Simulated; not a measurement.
# Pd2Ga4Tm2, PBE: a self-consistent calculation at fixed positions

Program: an electronic-structure code (development build), plane waves with its own PAW datasets. The cell is strained, with displaced atoms. It was generated, and needn't be a real material.

## Input

Lengths are in Å, energies in eV and positions fractional. Keys for the starting density, mixing and convergence are left out.

```yaml
crystal:
  lattice:
    - [4.571853, 0.015651, 0.078862]
    - [2.267991, -4.789508, 0.104195]
    - [-0.119072, 0.085331, -6.558926]
  atoms:
    - { symbol: Pd, position: [0.789142, 0.404942, 0.754082] }
    - { symbol: Pd, position: [0.214007, 0.599181, 0.252336] }
    - { symbol: Ga, position: [0.382935, 0.273975, 0.942493] }
    - { symbol: Ga, position: [0.62729, 0.746885, 0.448778] }
    - { symbol: Ga, position: [0.616177, 0.740222, 0.061787] }
    - { symbol: Ga, position: [0.375893, 0.264874, 0.55115] }
    - { symbol: Tm, position: [0.06651, 0.838799, 0.754518] }
    - { symbol: Tm, position: [0.892304, 0.19664, 0.250677] }
kpoints:
  mp_grid: { grid: [4, 4, 3], shift: [0.0, 0.0, 0.5] }
magnetization:
  spin_polarized: false
scf:
  occupations: { method: methfessel_paxton, width: 0.2559 }
  lower_state_search: "off"
hamiltonian:
  pseudopotentials: { kind: paw }
  xc: pbe
basis:
  ecutwfc: 420
```

## Result

- Free energy: -54905.4174 eV per cell, -6863.1772 eV per atom (its zero depends on the PAW datasets)
- Energy extrapolated to zero smearing: -54905.4057 eV per cell
- Valence electrons: 134
- k-points at the start of the run: 26
- Spin: not polarised

Electrons near each atom are the smooth valence density's integral over a sphere (radii in Å: Pd 1.40, Ga 1.40, Tm 1.40). The spheres may overlap, only waves up to 11 Å⁻¹ are summed, and the values aren't ionic charges.

| Atom | Electrons |
|---|---|
| Pd 1 | 17.51 |
| Pd 2 | 17.50 |
| Ga 3 | 12.21 |
| Ga 4 | 12.19 |
| Ga 5 | 12.19 |
| Ga 6 | 12.20 |
| Tm 7 | 20.97 |
| Tm 8 | 20.95 |

Long-wave Fourier components of the smooth valence density, as its integral over the cell times exp(-iG·r), in electrons:

| h k l | d, Å | Re | Im |
|---|---|---|---|
| 0 0 1 | 6.554 | 0.24 | -0.32 |
| 0 1 0 | 4.796 | -11.7 | -1.40 |
| 1 0 0 | 4.138 | 7.24 | 4.11 |
| 1 1 0 | 4.113 | 14.7 | 1.51 |
| 0 1 -1 | 3.921 | 1.58 | -2.74 |
| 0 1 1 | 3.822 | -3.21 | 2.98 |
| 1 1 -1 | 3.554 | 7.04 | 0.06 |
| 1 0 -1 | 3.532 | -1.61 | -2.69 |
| 1 0 1 | 3.467 | 1.58 | 2.73 |
| 1 1 1 | 3.417 | -2.80 | -0.52 |
| 0 0 2 | 3.277 | -28.8 | 1.72 |
| 0 1 -2 | 2.740 | 1.85 | 1.32 |
| 0 1 2 | 2.673 | 3.43 | 0.66 |
| 1 -1 0 | 2.630 | 6.68 | 0.19 |

This state isn't known to be the ground state.
